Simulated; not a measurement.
# O6KClAs4, PBE: a self-consistent calculation at fixed positions

Program: an electronic-structure code (development build), plane waves with its own PAW datasets. The cell matches entry 1538999 of the Crystallography Open Database, at 0.990 times its volume per atom.

## Input

Lengths are in Å, energies in eV and positions fractional. Keys for the starting density, mixing and convergence are left out.

```yaml
crystal:
  lattice:
    - [5.234325, 0.0, 0.0]
    - [-2.617162, 4.533063, 0.0]
    - [0.0, 0.0, 8.850115]
  atoms:
    - { symbol: O, position: [0.5, 0.0, 0.3136] }
    - { symbol: O, position: [0.5, 0.5, 0.3136] }
    - { symbol: O, position: [0.0, 0.5, 0.3136] }
    - { symbol: O, position: [0.0, 0.5, 0.6864] }
    - { symbol: O, position: [0.5, 0.5, 0.6864] }
    - { symbol: O, position: [0.5, 0.0, 0.6864] }
    - { symbol: K, position: [0.0, 0.0, 0.5] }
    - { symbol: Cl, position: [0.0, 0.0, 0.0] }
    - { symbol: As, position: [0.3333, 0.6667, 0.20533] }
    - { symbol: As, position: [0.6666, 0.3333, 0.20533] }
    - { symbol: As, position: [0.3333, 0.6667, 0.79467] }
    - { symbol: As, position: [0.6667, 0.3334, 0.79467] }
kpoints:
  mp_grid: { grid: [4, 4, 2], shift: [0.0, 0.0, 0.0] }
magnetization:
  spin_polarized: false
scf:
  occupations: { method: fermi_dirac }
  lower_state_search: "off"
hamiltonian:
  pseudopotentials: { kind: paw }
  xc: pbe
basis:
  ecutwfc: 420
```

## Result

- Free energy: -25447.3469 eV per cell, -2120.6122 eV per atom (its zero depends on the PAW datasets)
- Energy extrapolated to zero smearing: -25447.3469 eV per cell
- Valence electrons: 112
- k-points at the start of the run: 14
- Spin: not polarised

Electrons near each atom are the smooth valence density's integral over a sphere (radii in Å: O 0.95, K 1.40, Cl 1.28, As 1.40). The spheres may overlap, only waves up to 11 Å⁻¹ are summed, and the values aren't ionic charges.

| Atom | Electrons |
|---|---|
| O 1 | 5.81 |
| O 2 | 5.81 |
| O 3 | 5.81 |
| O 4 | 5.81 |
| O 5 | 5.81 |
| O 6 | 5.81 |
| K 7 | 7.79 |
| Cl 8 | 6.16 |
| As 9 | 15.16 |
| As 10 | 15.16 |
| As 11 | 15.16 |
| As 12 | 15.16 |

Long-wave Fourier components of the smooth valence density, as its integral over the cell times exp(-iG·r), in electrons:

| h k l | d, Å | Re | Im |
|---|---|---|---|
| 0 0 1 | 8.850 | 0.38 | 0.00 |
| 0 1 0 | 4.533 | -22.9 | 0.00 |
| 1 0 0 | 4.533 | -22.9 | 0.00 |
| 1 -1 0 | 4.533 | -22.9 | -0.01 |
| 0 0 2 | 4.425 | -50.3 | 0.00 |
| 0 1 1 | 4.035 | -3.90 | 0.00 |
| 0 1 -1 | 4.035 | -3.89 | 0.01 |
| 1 0 1 | 4.035 | -3.90 | 0.00 |
| 1 0 -1 | 4.035 | -3.89 | -0.01 |
| 1 -1 1 | 4.035 | -3.90 | 0.00 |
| 1 -1 -1 | 4.035 | -3.90 | 0.00 |
| 0 1 2 | 3.167 | 32.6 | -0.01 |
| 0 1 -2 | 3.167 | 32.6 | 0.00 |
| 1 0 2 | 3.167 | 32.6 | 0.01 |

This state isn't known to be the ground state.
